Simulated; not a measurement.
# ClNi, PBE: a self-consistent calculation at fixed positions

Program: an electronic-structure code (development build), plane waves with its own PAW datasets. The cell is a known structure type with other elements put in, at an estimated volume. It was generated, and needn't be a real material.

## Input

Lengths are in Å, energies in eV and positions fractional. Keys for the starting density, mixing and convergence are left out.

```yaml
crystal:
  lattice:
    - [0.0, 2.647961, 2.647961]
    - [2.647961, 0.0, 2.647961]
    - [2.647961, 2.647961, 0.0]
  atoms:
    - { symbol: Cl, position: [0.5, 0.5, 0.5] }
    - { symbol: Ni, position: [0.0, 0.0, 0.0] }
kpoints:
  mp_grid: { grid: [6, 6, 6], shift: [0.0, 0.0, 0.0] }
magnetization:
  spin_polarized: false
scf:
  occupations: { method: fermi_dirac }
  lower_state_search: "off"
hamiltonian:
  pseudopotentials: { kind: paw }
  xc: pbe
basis:
  ecutwfc: 420
```

## Result

- Free energy: -6918.7368 eV per cell, -3459.3684 eV per atom (its zero depends on the PAW datasets)
- Energy extrapolated to zero smearing: -6918.6713 eV per cell
- Valence electrons: 25
- k-points at the start of the run: 16
- Spin: not polarised

Electrons near each atom are the smooth valence density's integral over a sphere (radii in Å: Cl 1.28, Ni 1.38). The spheres may overlap, only waves up to 11 Å⁻¹ are summed, and the values aren't ionic charges.

| Atom | Electrons |
|---|---|
| Cl 1 | 6.17 |
| Ni 2 | 17.10 |

Long-wave Fourier components of the smooth valence density, as its integral over the cell times exp(-iG·r), in electrons:

| h k l | d, Å | Re | Im |
|---|---|---|---|
| 0 0 1 | 3.058 | 10.2 | 0.00 |
| 0 1 0 | 3.058 | 10.2 | 0.00 |
| 1 0 0 | 3.058 | 10.2 | 0.00 |
| 1 1 1 | 3.058 | 10.2 | 0.00 |
| 0 1 1 | 2.648 | 15.6 | 0.00 |
| 1 0 1 | 2.648 | 15.6 | 0.00 |
| 1 1 0 | 2.648 | 15.6 | 0.00 |
| 0 1 -1 | 1.872 | 11.1 | 0.00 |
| 1 0 -1 | 1.872 | 11.1 | 0.00 |
| 1 1 2 | 1.872 | 11.1 | 0.00 |
| 1 2 1 | 1.872 | 11.1 | 0.00 |
| 1 -1 0 | 1.872 | 11.1 | 0.00 |
| 2 1 1 | 1.872 | 11.1 | 0.00 |
| 0 1 2 | 1.597 | 8.15 | 0.00 |

This state isn't known to be the ground state.
